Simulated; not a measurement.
# Rb2Ce2Zn2Te6, r2SCAN: a self-consistent calculation at fixed positions

Program: an electronic-structure code (development build), plane waves with its own PAW datasets. The cell is a known structure type with other elements put in, at an estimated volume. It was generated, and needn't be a real material.

## Input

Lengths are in Å, energies in eV and positions fractional. Keys for the starting density, mixing and convergence are left out.

```yaml
crystal:
  lattice:
    - [4.35412, 0.0, 0.0]
    - [2.17706, -8.266613, 0.0]
    - [0.0, 0.0, -11.543882]
  atoms:
    - { symbol: Rb, position: [0.74394, 0.51212, 0.75] }
    - { symbol: Rb, position: [0.25606, 0.48788, 0.25] }
    - { symbol: Ce, position: [0.0, 0.0, 0.0] }
    - { symbol: Ce, position: [0.0, 0.0, 0.5] }
    - { symbol: Zn, position: [0.4603, 0.0794, 0.75] }
    - { symbol: Zn, position: [0.5397, 0.9206, 0.25] }
    - { symbol: Te, position: [0.3767, 0.2466, 0.94239] }
    - { symbol: Te, position: [0.6233, 0.7534, 0.44239] }
    - { symbol: Te, position: [0.6233, 0.7534, 0.05761] }
    - { symbol: Te, position: [0.3767, 0.2466, 0.55761] }
    - { symbol: Te, position: [0.05892, 0.88216, 0.75] }
    - { symbol: Te, position: [0.94108, 0.11784, 0.25] }
kpoints:
  mp_grid: { grid: [4, 2, 2], shift: [0.5, 0.5, 0.5] }
magnetization:
  spin_polarized: false
scf:
  occupations: { method: fermi_dirac }
  lower_state_search: standard
hamiltonian:
  pseudopotentials: { kind: paw }
  xc: r2scan
basis:
  ecutwfc: 500
```

## Result

- Free energy: -68369.9353 eV per cell, -5697.4946 eV per atom (its zero depends on the PAW datasets)
- Energy extrapolated to zero smearing: -68369.6568 eV per cell
- Valence electrons: 162
- k-points at the start of the run: 4
- Spin: not polarised

Electrons near each atom are the smooth valence density's integral over a sphere (radii in Å: Rb 1.40, Ce 1.40, Zn 1.40, Te 1.40). The spheres may overlap, only waves up to 11 Å⁻¹ are summed, and the values aren't ionic charges.

| Atom | Electrons |
|---|---|
| Rb 1 | 7.44 |
| Rb 2 | 7.44 |
| Ce 3 | 9.38 |
| Ce 4 | 9.38 |
| Zn 5 | 11.25 |
| Zn 6 | 11.25 |
| Te 7 | 14.26 |
| Te 8 | 14.26 |
| Te 9 | 14.26 |
| Te 10 | 14.26 |
| Te 11 | 14.28 |
| Te 12 | 14.28 |

Long-wave Fourier components of the smooth valence density, as its integral over the cell times exp(-iG·r), in electrons:

| h k l | d, Å | Re | Im |
|---|---|---|---|
| 0 1 0 | 8.267 | 47.8 | 0.00 |
| 0 1 1 | 6.721 | 10.4 | 0.00 |
| 0 1 -1 | 6.721 | -10.4 | 0.00 |
| 0 0 2 | 5.772 | -3.56 | 0.00 |
| 0 1 2 | 4.732 | -7.69 | 0.00 |
| 0 1 -2 | 4.732 | -7.69 | 0.00 |
| 1 0 0 | 4.211 | -17.2 | 0.00 |
| 1 1 0 | 4.211 | -17.2 | 0.00 |
| 0 2 0 | 4.133 | -9.80 | 0.00 |
| 1 0 1 | 3.956 | 13.6 | 0.00 |
| 1 0 -1 | 3.956 | -13.6 | 0.00 |
| 1 1 1 | 3.956 | -13.6 | 0.00 |
| 1 1 -1 | 3.956 | 13.6 | 0.00 |
| 0 2 1 | 3.891 | -4.61 | 0.00 |

This state isn't known to be the ground state.
